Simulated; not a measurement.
# Se2Au2PdCs, r2SCAN: a self-consistent calculation at fixed positions

Program: an electronic-structure code (development build), plane waves with its own PAW datasets. The cell is a crystal's, with a point defect. It was generated, and needn't be a real material.

## Input

Lengths are in Å, energies in eV and positions fractional. Keys for the starting density, mixing and convergence are left out.

```yaml
crystal:
  lattice:
    - [6.374773, 0.014843, 0.031777]
    - [-3.174532, 5.44166, -0.004552]
    - [0.026334, 0.010848, 5.382344]
  atoms:
    - { symbol: Se, position: [0.671654, 0.329493, 0.279542] }
    - { symbol: Se, position: [0.331719, 0.661336, 0.676706] }
    - { symbol: Au, position: [0.51836, 0.030357, 0.009952] }
    - { symbol: Au, position: [0.999649, 0.492792, 0.005885] }
    - { symbol: Pd, position: [0.488651, 0.486645, 0.993924] }
    - { symbol: Cs, position: [0.020459, 0.02509, 0.505926] }
kpoints:
  mp_grid: { grid: [3, 4, 4], shift: [0.5, 0.0, 0.5] }
magnetization:
  spin_polarized: false
scf:
  occupations: { method: methfessel_paxton, width: 0.1378 }
  lower_state_search: "off"
hamiltonian:
  pseudopotentials: { kind: paw }
  xc: r2scan
total_charge: 1
basis:
  ecutwfc: 500
```

## Result

- Free energy: -49963.7565 eV per cell, -8327.2928 eV per atom (its zero depends on the PAW datasets)
- Energy extrapolated to zero smearing: -49963.7566 eV per cell
- Valence electrons: 96
- k-points at the start of the run: 24
- Spin: not polarised

Electrons near each atom are the smooth valence density's integral over a sphere (radii in Å: Se 1.40, Au 1.40, Pd 1.40, Cs 1.40). The spheres may overlap, only waves up to 11 Å⁻¹ are summed, and the values aren't ionic charges.

| Atom | Electrons |
|---|---|
| Se 1 | 15.48 |
| Se 2 | 14.95 |
| Au 3 | 17.89 |
| Au 4 | 17.81 |
| Pd 5 | 17.04 |
| Cs 6 | 6.64 |

Long-wave Fourier components of the smooth valence density, as its integral over the cell times exp(-iG·r), in electrons:

| h k l | d, Å | Re | Im |
|---|---|---|---|
| 1 0 0 | 5.513 | -22.8 | 0.10 |
| 1 -1 0 | 5.491 | -25.0 | 0.05 |
| 0 1 0 | 5.449 | -23.8 | -6.47 |
| 0 0 1 | 5.382 | 32.8 | -1.96 |
| 1 0 1 | 3.872 | 6.50 | 4.35 |
| 1 -1 1 | 3.856 | -34.8 | -0.29 |
| 0 1 1 | 3.837 | -34.3 | -7.18 |
| 1 -1 -1 | 3.831 | 5.26 | -7.11 |
| 1 0 -1 | 3.831 | -34.5 | 3.74 |
| 0 1 -1 | 3.821 | 6.05 | -5.66 |
| 2 -1 0 | 3.187 | 13.6 | -2.16 |
| 1 1 0 | 3.163 | 13.6 | 4.48 |
| 1 -2 0 | 3.150 | 13.8 | -4.08 |
| 2 0 0 | 2.757 | 23.5 | -1.28 |

This state isn't known to be the ground state.
